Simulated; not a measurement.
# Ni2K3NaO8, a composed functional +U: a self-consistent calculation at fixed positions

Program: an electronic-structure code (development build), plane waves with its own PAW datasets. The cell is a known structure type with other elements put in, at an estimated volume. It was generated, and needn't be a real material.

## Input

Lengths are in Å, energies in eV and positions fractional. Keys for the starting density, mixing and convergence are left out.

```yaml
crystal:
  lattice:
    - [2.90391904, 5.02973427, 0.0]
    - [-2.90391904, 5.02973427, 0.0]
    - [0.0, 0.0, 7.45787062]
  atoms:
    - { symbol: Ni, position: [0.3333, 0.3334, 0.27344], spin: 2.0 }
    - { symbol: Ni, position: [0.6667, 0.6666, 0.72656], spin: 2.0 }
    - { symbol: K, position: [0.3333, 0.3334, 0.8326], spin: 0.0 }
    - { symbol: K, position: [0.6667, 0.6666, 0.1674], spin: 0.0 }
    - { symbol: K, position: [0.0, 0.0, 0.5], spin: 0.0 }
    - { symbol: Na, position: [0.0, 0.0, 0.0], spin: 0.0 }
    - { symbol: O, position: [0.3333, 0.3334, 0.4877], spin: 0.0 }
    - { symbol: O, position: [0.6667, 0.6666, 0.5123], spin: 0.0 }
    - { symbol: O, position: [0.18136, 0.18134, 0.1972], spin: 0.0 }
    - { symbol: O, position: [0.6373, 0.18136, 0.1972], spin: 0.0 }
    - { symbol: O, position: [0.18134, 0.6373, 0.1972], spin: 0.0 }
    - { symbol: O, position: [0.3627, 0.81866, 0.8028], spin: 0.0 }
    - { symbol: O, position: [0.81866, 0.81864, 0.8028], spin: 0.0 }
    - { symbol: O, position: [0.81864, 0.3627, 0.8028], spin: 0.0 }
kpoints:
  mp_grid: { grid: [4, 4, 3], shift: [0.0, 0.0, 0.5] }
magnetization:
  spin_polarized: true
scf:
  occupations: { method: fermi_dirac }
  lower_state_search: "off"
hamiltonian:
  pseudopotentials: { kind: paw }
  xc:
    exchange: { pbe: { weight: 1.0, kappa: 0.966, mu: 0.2411 } }
    correlation: { lyp: 1.0 }
  hubbard:
    projectors: all-electron-ortho-atomic
    sites: [{ species: Ni, l: d, u_eff: 1.9 }]
basis:
  ecutwfc: 420
```

## Result

- Free energy: -22383.9378 eV per cell, -1598.8527 eV per atom (its zero depends on the PAW datasets)
- Energy extrapolated to zero smearing: -22383.9243 eV per cell
- Valence electrons: 120
- k-points at the start of the run: 17
- Spin: collinear, with every site's spin moment under 0.01 μB

Electrons near each atom are the smooth valence density's integral over a sphere (radii in Å: Ni 1.38, K 1.40, Na 1.40, O 0.95). The spheres may overlap, only waves up to 11 Å⁻¹ are summed, and the values aren't ionic charges.

| Atom | Electrons |
|---|---|
| Ni 1 | 20.91 |
| Ni 2 | 20.91 |
| K 3 | 7.86 |
| K 4 | 7.86 |
| K 5 | 7.84 |
| Na 6 | 8.40 |
| O 7 | 5.65 |
| O 8 | 5.65 |
| O 9 | 5.65 |
| O 10 | 5.65 |
| O 11 | 5.65 |
| O 12 | 5.65 |
| O 13 | 5.65 |
| O 14 | 5.65 |

Long-wave Fourier components of the smooth valence density, as its integral over the cell times exp(-iG·r), in electrons:

| h k l | d, Å | Re | Im |
|---|---|---|---|
| 0 0 1 | 7.458 | 3.11 | 0.00 |
| 0 1 0 | 5.030 | -11.4 | 0.00 |
| 1 0 0 | 5.030 | -11.4 | 0.00 |
| 1 1 0 | 5.030 | -11.4 | 0.00 |
| 0 1 1 | 4.170 | -21.3 | 0.00 |
| 0 1 -1 | 4.170 | 33.1 | 0.00 |
| 1 0 1 | 4.170 | -21.3 | 0.00 |
| 1 0 -1 | 4.170 | 33.1 | 0.00 |
| 1 1 1 | 4.170 | 33.1 | 0.00 |
| 1 1 -1 | 4.170 | -21.3 | 0.00 |
| 0 0 2 | 3.729 | -34.4 | 0.00 |
| 0 1 2 | 2.995 | 30.8 | 0.00 |
| 0 1 -2 | 2.995 | 11.6 | 0.00 |
| 1 0 2 | 2.995 | 30.8 | 0.00 |

This state isn't known to be the ground state.
